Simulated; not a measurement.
# MoCl6Ba2, a composed functional +U: a self-consistent calculation at fixed positions

Program: an electronic-structure code (development build), plane waves with its own PAW datasets. The cell is a known structure type with other elements put in, then strained and with its atoms displaced. It was generated, and needn't be a real material.

## Input

Lengths are in Å, energies in eV and positions fractional. Keys for the starting density, mixing and convergence are left out.

```yaml
crystal:
  lattice:
    - [-0.052278, 4.997225, 5.036562]
    - [4.91242, -0.052533, 5.036817]
    - [4.9012, 4.98626, -0.041313]
  atoms:
    - { symbol: Mo, position: [0.021821, 0.004765, 0.98387] }
    - { symbol: Cl, position: [0.801972, 0.235087, 0.170108] }
    - { symbol: Cl, position: [0.25593, 0.787712, 0.236368] }
    - { symbol: Cl, position: [0.218881, 0.764193, 0.787688] }
    - { symbol: Cl, position: [0.749107, 0.217472, 0.749147] }
    - { symbol: Cl, position: [0.224495, 0.251686, 0.781187] }
    - { symbol: Cl, position: [0.7607, 0.798221, 0.221565] }
    - { symbol: Ba, position: [0.201237, 0.29504, 0.26811] }
    - { symbol: Ba, position: [0.769533, 0.743259, 0.749516] }
kpoints:
  mp_grid: { grid: [3, 3, 3], shift: [0.0, 0.0, 0.5] }
magnetization:
  spin_polarized: false
scf:
  occupations: { method: fermi_dirac }
  lower_state_search: "off"
hamiltonian:
  pseudopotentials: { kind: paw }
  xc: { exchange: b88, correlation: pbe }
  hubbard:
    projectors: all-electron-ortho-atomic
    sites: [{ species: Mo, l: d, u: 4.59, j: 0.57 }]
basis:
  ecutwfc: 420
```

## Result

- Free energy: -23426.7327 eV per cell, -2602.9703 eV per atom (its zero depends on the PAW datasets)
- Energy extrapolated to zero smearing: -23426.7296 eV per cell
- Valence electrons: 76
- k-points at the start of the run: 14
- Spin: not polarised

Electrons near each atom are the smooth valence density's integral over a sphere (radii in Å: Mo 1.40, Cl 1.28, Ba 1.40). The spheres may overlap, only waves up to 11 Å⁻¹ are summed, and the values aren't ionic charges.

| Atom | Electrons |
|---|---|
| Mo 1 | 13.42 |
| Cl 2 | 6.55 |
| Cl 3 | 6.27 |
| Cl 4 | 6.44 |
| Cl 5 | 6.25 |
| Cl 6 | 6.36 |
| Cl 7 | 6.31 |
| Ba 8 | 7.26 |
| Ba 9 | 7.26 |

Eigenvalues of the Hubbard occupation matrices (for one spin):

- Mo 1 4d: 0.18 0.26 0.37 0.91 0.95

Long-wave Fourier components of the smooth valence density, as its integral over the cell times exp(-iG·r), in electrons:

| h k l | d, Å | Re | Im |
|---|---|---|---|
| 1 0 0 | 5.801 | 18.6 | -1.46 |
| 0 1 0 | 5.800 | 14.7 | -0.38 |
| 0 0 1 | 5.782 | 17.7 | 1.81 |
| 1 1 1 | 5.719 | 12.4 | -0.73 |
| 1 1 0 | 5.057 | 9.43 | -1.36 |
| 1 0 1 | 5.018 | 9.67 | -0.03 |
| 0 1 1 | 4.933 | 11.1 | 0.12 |
| 0 1 -1 | 3.577 | 9.68 | -1.13 |
| 2 1 1 | 3.547 | 8.99 | -1.11 |
| 1 0 -1 | 3.546 | 10.7 | -0.52 |
| 1 -1 0 | 3.540 | 8.88 | 3.06 |
| 1 2 1 | 3.517 | 8.91 | -0.91 |
| 1 1 2 | 3.495 | 10.4 | -3.94 |
| 1 1 -1 | 3.051 | 10.9 | -2.65 |

This state isn't known to be the ground state.
